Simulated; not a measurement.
# Si4N6Na2, r2SCAN: a self-consistent calculation at fixed positions

Program: an electronic-structure code (development build), plane waves with its own PAW datasets. The cell is strained, with displaced atoms. It was generated, and needn't be a real material.

## Input

Lengths are in Å, energies in eV and positions fractional. Keys for the starting density, mixing and convergence are left out.

```yaml
crystal:
  lattice:
    - [4.799375, 2.791217, -0.006047]
    - [4.791723, -2.778049, -0.006219]
    - [0.00632, -0.000153, -4.928336]
  atoms:
    - { symbol: Si, position: [0.053516, 0.297554, 0.951807] }
    - { symbol: Si, position: [0.970623, 0.690136, 0.527734] }
    - { symbol: Si, position: [0.667752, 0.95101, 0.994758] }
    - { symbol: Si, position: [0.330294, 0.04069, 0.446015] }
    - { symbol: "N", position: [0.084031, 0.326658, 0.638344] }
    - { symbol: "N", position: [0.938375, 0.606657, 0.094367] }
    - { symbol: "N", position: [0.639237, 0.893714, 0.657328] }
    - { symbol: "N", position: [0.398716, 0.079246, 0.145216] }
    - { symbol: "N", position: [0.19262, 0.789682, 0.525446] }
    - { symbol: "N", position: [0.790148, 0.208844, 0.033845] }
    - { symbol: Na, position: [0.318867, 0.672559, 0.014641] }
    - { symbol: Na, position: [0.65913, 0.336874, 0.550047] }
kpoints:
  mp_grid: { grid: [4, 4, 4], shift: [0.0, 0.0, 0.0] }
magnetization:
  spin_polarized: false
scf:
  occupations: { method: fermi_dirac, width: 0.0378 }
  lower_state_search: "off"
hamiltonian:
  pseudopotentials: { kind: paw }
  xc: r2scan
basis:
  ecutwfc: 500
```

## Result

- Free energy: -7851.3800 eV per cell, -654.2817 eV per atom (its zero depends on the PAW datasets)
- Energy extrapolated to zero smearing: -7851.3800 eV per cell
- Valence electrons: 64
- k-points at the start of the run: 36
- Spin: not polarised

Electrons near each atom are the smooth valence density's integral over a sphere (radii in Å: Si 1.40, N 1.02, Na 1.40). The spheres may overlap, only waves up to 11 Å⁻¹ are summed, and the values aren't ionic charges.

| Atom | Electrons |
|---|---|
| Si 1 | 5.89 |
| Si 2 | 5.21 |
| Si 3 | 6.13 |
| Si 4 | 5.49 |
| N 5 | 5.42 |
| N 6 | 5.20 |
| N 7 | 5.35 |
| N 8 | 5.62 |
| N 9 | 5.16 |
| N 10 | 4.99 |
| Na 11 | 8.44 |
| Na 12 | 8.42 |

Long-wave Fourier components of the smooth valence density, as the integral over the cell of the density times exp(-iG·r), in electrons:

| h k l | d, Å | Re | Im |
|---|---|---|---|
| 0 0 1 | 4.928 | 1.57 | 2.95 |
| 1 0 0 | 4.822 | -0.94 | -0.37 |
| 0 1 0 | 4.810 | -0.79 | -0.25 |
| 1 1 0 | 4.795 | 2.26 | 0.37 |
| 1 0 1 | 3.449 | -2.97 | -2.66 |
| 0 1 1 | 3.445 | 0.98 | 3.25 |
| 1 0 -1 | 3.445 | 3.81 | -4.40 |
| 1 1 1 | 3.441 | -0.37 | 1.62 |
| 0 1 -1 | 3.440 | -2.19 | 5.78 |
| 1 1 -1 | 3.433 | -2.01 | 0.28 |
| 1 -1 0 | 2.785 | -16.0 | -0.14 |
| 2 1 0 | 2.776 | -7.57 | -1.33 |
| 1 2 0 | 2.769 | -11.9 | 0.38 |
| 0 0 2 | 2.464 | 16.6 | -17.8 |

This state isn't known to be the ground state.
